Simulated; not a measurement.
# Mg16S15, PBE: a self-consistent calculation at fixed positions

Program: an electronic-structure code (development build), plane waves with its own PAW datasets. The cell is a crystal's, with a point defect. It was generated, and needn't be a real material.

## Input

Lengths are in Å, energies in eV and positions fractional. Keys for the starting density, mixing and convergence are left out.

```yaml
crystal:
  lattice:
    - [-5.15593814, 5.15593814, 5.15593814]
    - [5.15593814, -5.15593814, 5.15593814]
    - [5.15593814, 5.15593814, -5.15593814]
  atoms:
    - { symbol: Mg, position: [0.0, 0.0, 0.0], spin: 0.1667 }
    - { symbol: Mg, position: [0.0, 0.25, 0.75], spin: 0.1667 }
    - { symbol: Mg, position: [0.0, 0.5, 0.5] }
    - { symbol: Mg, position: [0.0, 0.75, 0.25] }
    - { symbol: Mg, position: [0.25, 0.0, 0.75], spin: 0.1667 }
    - { symbol: Mg, position: [0.25, 0.25, 0.5] }
    - { symbol: Mg, position: [0.25, 0.5, 0.25], spin: 0.1667 }
    - { symbol: Mg, position: [0.25, 0.75, 0.0] }
    - { symbol: Mg, position: [0.5, 0.0, 0.5] }
    - { symbol: Mg, position: [0.5, 0.25, 0.25], spin: 0.1667 }
    - { symbol: Mg, position: [0.5, 0.5, 0.0], spin: 0.1667 }
    - { symbol: Mg, position: [0.5, 0.75, 0.75] }
    - { symbol: Mg, position: [0.75, 0.0, 0.25] }
    - { symbol: Mg, position: [0.75, 0.25, 0.0] }
    - { symbol: Mg, position: [0.75, 0.5, 0.75] }
    - { symbol: Mg, position: [0.75, 0.75, 0.5] }
    - { symbol: S, position: [0.5, 0.5, 0.5] }
    - { symbol: S, position: [0.5, 0.75, 0.25] }
    - { symbol: S, position: [0.5, 0.0, 0.0] }
    - { symbol: S, position: [0.5, 0.25, 0.75] }
    - { symbol: S, position: [0.75, 0.5, 0.25] }
    - { symbol: S, position: [0.75, 0.75, 0.0] }
    - { symbol: S, position: [0.75, 0.0, 0.75] }
    - { symbol: S, position: [0.75, 0.25, 0.5] }
    - { symbol: S, position: [0.0, 0.5, 0.0] }
    - { symbol: S, position: [0.0, 0.75, 0.75] }
    - { symbol: S, position: [0.0, 0.0, 0.5] }
    - { symbol: S, position: [0.0, 0.25, 0.25] }
    - { symbol: S, position: [0.25, 0.5, 0.75] }
    - { symbol: S, position: [0.25, 0.75, 0.5] }
    - { symbol: S, position: [0.25, 0.0, 0.25] }
kpoints:
  mp_grid: { grid: [3, 3, 3], shift: [0.5, 0.5, 0.5] }
magnetization:
  spin_polarized: true
scf:
  occupations: { method: gaussian, width: 0.023 }
hamiltonian:
  pseudopotentials: { kind: paw }
  xc: pbe
basis:
  ecutwfc: 420
total_charge: 1
```

## Result

- Free energy: -44361.7038 eV per cell, -1431.0227 eV per atom (its zero depends on the PAW datasets)
- Energy extrapolated to zero smearing: -44361.7038 eV per cell
- Valence electrons: 249
- k-points at the start of the run: 4
- Spin: collinear

Electrons near each atom are the smooth valence density's integral over a sphere (radii in Å: Mg 1.40, S 1.32). The spheres may overlap, only waves up to 11 Å⁻¹ are summed, and the values aren't ionic charges. The spin moments are the program's own, from other spheres that don't overlap.

| Atom | Electrons | Spin moment, μB |
|---|---|---|
| Mg 1 | 8.93 | 0.01 |
| Mg 2 | 8.93 | 0.01 |
| Mg 3 | 9.00 | 0.00 |
| Mg 4 | 9.00 | 0.00 |
| Mg 5 | 8.93 | 0.01 |
| Mg 6 | 9.00 | 0.00 |
| Mg 7 | 8.93 | 0.01 |
| Mg 8 | 9.00 | 0.00 |
| Mg 9 | 9.00 | 0.00 |
| Mg 10 | 8.93 | 0.01 |
| Mg 11 | 8.93 | 0.01 |
| Mg 12 | 9.00 | 0.00 |
| Mg 13 | 9.00 | 0.00 |
| Mg 14 | 9.00 | 0.00 |
| Mg 15 | 9.00 | 0.00 |
| Mg 16 | 9.00 | 0.00 |
| S 17 | 5.48 | 0.01 |
| S 18 | 5.48 | 0.01 |
| S 19 | 5.48 | 0.01 |
| S 20 | 5.48 | 0.01 |
| S 21 | 5.48 | 0.01 |
| S 22 | 5.49 | 0.01 |
| S 23 | 5.48 | 0.01 |
| S 24 | 5.49 | 0.01 |
| S 25 | 5.48 | 0.01 |
| S 26 | 5.48 | 0.01 |
| S 27 | 5.48 | 0.01 |
| S 28 | 5.48 | 0.01 |
| S 29 | 5.48 | 0.01 |
| S 30 | 5.49 | 0.01 |
| S 31 | 5.48 | 0.01 |

Long-wave Fourier components of the smooth valence density, as its integral over the cell times exp(-iG·r), in electrons:

| h k l | d, Å | Re | Im |
|---|---|---|---|
| 0 0 1 | 7.292 | -5.38 | 0.00 |
| 0 1 0 | 7.292 | 0.00 | 5.38 |
| 0 1 -1 | 7.292 | 0.00 | 5.38 |
| 1 0 0 | 7.292 | 0.00 | 5.38 |
| 1 0 -1 | 7.292 | 0.00 | 5.38 |
| 1 -1 0 | 7.292 | -5.38 | 0.00 |
| 1 1 -1 | 5.156 | 4.72 | 0.00 |
| 1 -1 1 | 5.156 | -4.72 | 0.00 |
| 1 -1 -1 | 5.156 | -4.72 | 0.00 |
| 0 1 1 | 4.210 | 0.00 | 4.15 |
| 0 1 -2 | 4.210 | 0.00 | 4.15 |
| 0 2 -1 | 4.210 | 4.15 | 0.00 |
| 1 0 1 | 4.210 | 0.00 | 4.15 |
| 1 0 -2 | 4.210 | 0.00 | 4.15 |

This state isn't known to be the ground state.
